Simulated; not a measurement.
# Rb2I6V2, r2SCAN: a self-consistent calculation at fixed positions

Program: an electronic-structure code (development build), plane waves with its own PAW datasets. The cell is a known structure type with other elements put in, then strained and with its atoms displaced. It was generated, and needn't be a real material.

## Input

Lengths are in Å, energies in eV and positions fractional. Keys for the starting density, mixing and convergence are left out.

```yaml
crystal:
  lattice:
    - [4.046328, 7.075728, -0.012852]
    - [-4.037284, 7.070507, 0.004393]
    - [-0.014379, -0.004072, 6.798491]
  atoms:
    - { symbol: Rb, position: [0.326207, 0.331301, 0.241199] }
    - { symbol: Rb, position: [0.64802, 0.67177, 0.725865] }
    - { symbol: I, position: [0.181745, 0.622917, 0.758651] }
    - { symbol: I, position: [0.352606, 0.810784, 0.278247] }
    - { symbol: I, position: [0.157293, 0.175878, 0.745479] }
    - { symbol: I, position: [0.822733, 0.356122, 0.261259] }
    - { symbol: I, position: [0.652646, 0.165102, 0.763812] }
    - { symbol: I, position: [0.806806, 0.841864, 0.266931] }
    - { symbol: V, position: [0.97624, 0.000286, 0.992649] }
    - { symbol: V, position: [0.007288, 0.99302, 0.495432] }
kpoints:
  mp_grid: { grid: [3, 3, 3], shift: [0.0, 0.0, 0.0] }
magnetization:
  spin_polarized: false
scf:
  occupations: { method: gaussian, width: 0.1767 }
  lower_state_search: "off"
hamiltonian:
  pseudopotentials: { kind: paw }
  xc: r2scan
basis:
  ecutwfc: 500
```

## Result

- Free energy: -57564.8441 eV per cell, -5756.4844 eV per atom (its zero depends on the PAW datasets)
- Energy extrapolated to zero smearing: -57564.6666 eV per cell
- Valence electrons: 146
- k-points at the start of the run: 14
- Spin: not polarised

Electrons near each atom are the smooth valence density's integral over a sphere (radii in Å: Rb 1.40, I 1.40, V 1.40). The spheres may overlap, only waves up to 11 Å⁻¹ are summed, and the values aren't ionic charges.

| Atom | Electrons |
|---|---|
| Rb 1 | 7.43 |
| Rb 2 | 7.43 |
| I 3 | 15.09 |
| I 4 | 15.11 |
| I 5 | 15.11 |
| I 6 | 15.10 |
| I 7 | 15.12 |
| I 8 | 15.11 |
| V 9 | 11.59 |
| V 10 | 11.62 |

Long-wave Fourier components of the smooth valence density, as its integral over the cell times exp(-iG·r), in electrons:

| h k l | d, Å | Re | Im |
|---|---|---|---|
| 1 1 0 | 7.073 | 25.4 | 1.67 |
| 1 0 0 | 7.022 | 24.3 | 2.22 |
| 0 1 0 | 7.015 | 24.5 | -0.60 |
| 0 0 1 | 6.798 | -4.38 | 0.41 |
| 1 1 -1 | 4.904 | 15.7 | 7.08 |
| 1 1 1 | 4.899 | -15.3 | 6.30 |
| 1 0 -1 | 4.895 | -16.0 | -0.75 |
| 0 1 1 | 4.889 | 15.7 | -4.92 |
| 0 1 -1 | 4.874 | -17.5 | -4.12 |
| 1 0 1 | 4.874 | 16.5 | 3.37 |
| 2 1 0 | 4.075 | 5.77 | -0.21 |
| 1 2 0 | 4.071 | 6.85 | 3.07 |
| 1 -1 0 | 4.042 | 6.54 | 10.0 |
| 2 2 0 | 3.537 | -25.4 | -2.36 |

This state isn't known to be the ground state.
